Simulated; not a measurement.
# Se2O4Yb4, r2SCAN: a self-consistent calculation at fixed positions

Program: an electronic-structure code (development build), plane waves with its own PAW datasets. The cell is strained, with displaced atoms. It was generated, and needn't be a real material.

## Input

Lengths are in Å, energies in eV and positions fractional. Keys for the starting density, mixing and convergence are left out.

```yaml
crystal:
  lattice:
    - [5.793518, 3.531497, -0.014196]
    - [-1.814642, 3.329659, -0.179772]
    - [0.147416, -0.284521, 6.485248]
  atoms:
    - { symbol: Se, position: [0.016622, 0.000437, 0.000189] }
    - { symbol: Se, position: [0.492354, 0.497059, 0.998826] }
    - { symbol: O, position: [0.163275, 0.483709, 0.612041] }
    - { symbol: O, position: [0.646444, 0.980888, 0.624269] }
    - { symbol: O, position: [0.337862, 0.036042, 0.377354] }
    - { symbol: O, position: [0.865096, 0.492923, 0.380818] }
    - { symbol: Yb, position: [0.151836, 0.50904, 0.290243] }
    - { symbol: Yb, position: [0.666395, 0.993025, 0.28206] }
    - { symbol: Yb, position: [0.345252, 0.998983, 0.696352] }
    - { symbol: Yb, position: [0.849434, 0.488086, 0.703408] }
kpoints:
  mp_grid: { grid: [3, 5, 3], shift: [0.5, 0.0, 0.5] }
magnetization:
  spin_polarized: false
scf:
  occupations: { method: fermi_dirac, width: 0.0116 }
  lower_state_search: standard
hamiltonian:
  pseudopotentials: { kind: paw }
  xc: r2scan
basis:
  ecutwfc: 500
```

## Result

- Free energy: -68470.4264 eV per cell, -6847.0426 eV per atom (its zero depends on the PAW datasets)
- Energy extrapolated to zero smearing: -68470.4205 eV per cell
- Valence electrons: 152
- k-points at the start of the run: 23
- Spin: not polarised

Electrons near each atom are the smooth valence density's integral over a sphere (radii in Å: Se 1.40, O 0.95, Yb 1.40). The spheres may overlap, only waves up to 11 Å⁻¹ are summed, and the values aren't ionic charges.

| Atom | Electrons |
|---|---|
| Se 1 | 15.21 |
| Se 2 | 15.17 |
| O 3 | 5.76 |
| O 4 | 5.74 |
| O 5 | 5.73 |
| O 6 | 5.79 |
| Yb 7 | 22.34 |
| Yb 8 | 22.04 |
| Yb 9 | 22.27 |
| Yb 10 | 22.15 |

Long-wave Fourier components of the smooth valence density, as its integral over the cell times exp(-iG·r), in electrons:

| h k l | d, Å | Re | Im |
|---|---|---|---|
| 1 0 0 | 6.777 | 2.36 | -2.46 |
| 0 0 1 | 6.463 | -10.5 | -1.07 |
| 1 0 -1 | 4.679 | -1.69 | 2.04 |
| 1 0 1 | 4.675 | -0.27 | -1.74 |
| 0 1 0 | 3.774 | -0.07 | -0.95 |
| 0 1 -1 | 3.405 | -1.31 | 0.82 |
| 2 0 0 | 3.389 | -9.63 | 0.04 |
| 1 1 0 | 3.367 | -27.1 | -0.22 |
| 1 -1 0 | 3.232 | -25.9 | 1.03 |
| 0 0 2 | 3.231 | -34.0 | -4.96 |
| 0 1 1 | 3.130 | 2.32 | 0.35 |
| 1 1 -1 | 3.098 | -3.69 | 1.23 |
| 2 0 -1 | 3.002 | 79.0 | -6.36 |
| 2 0 1 | 3.000 | -14.0 | -1.79 |

This state isn't known to be the ground state.
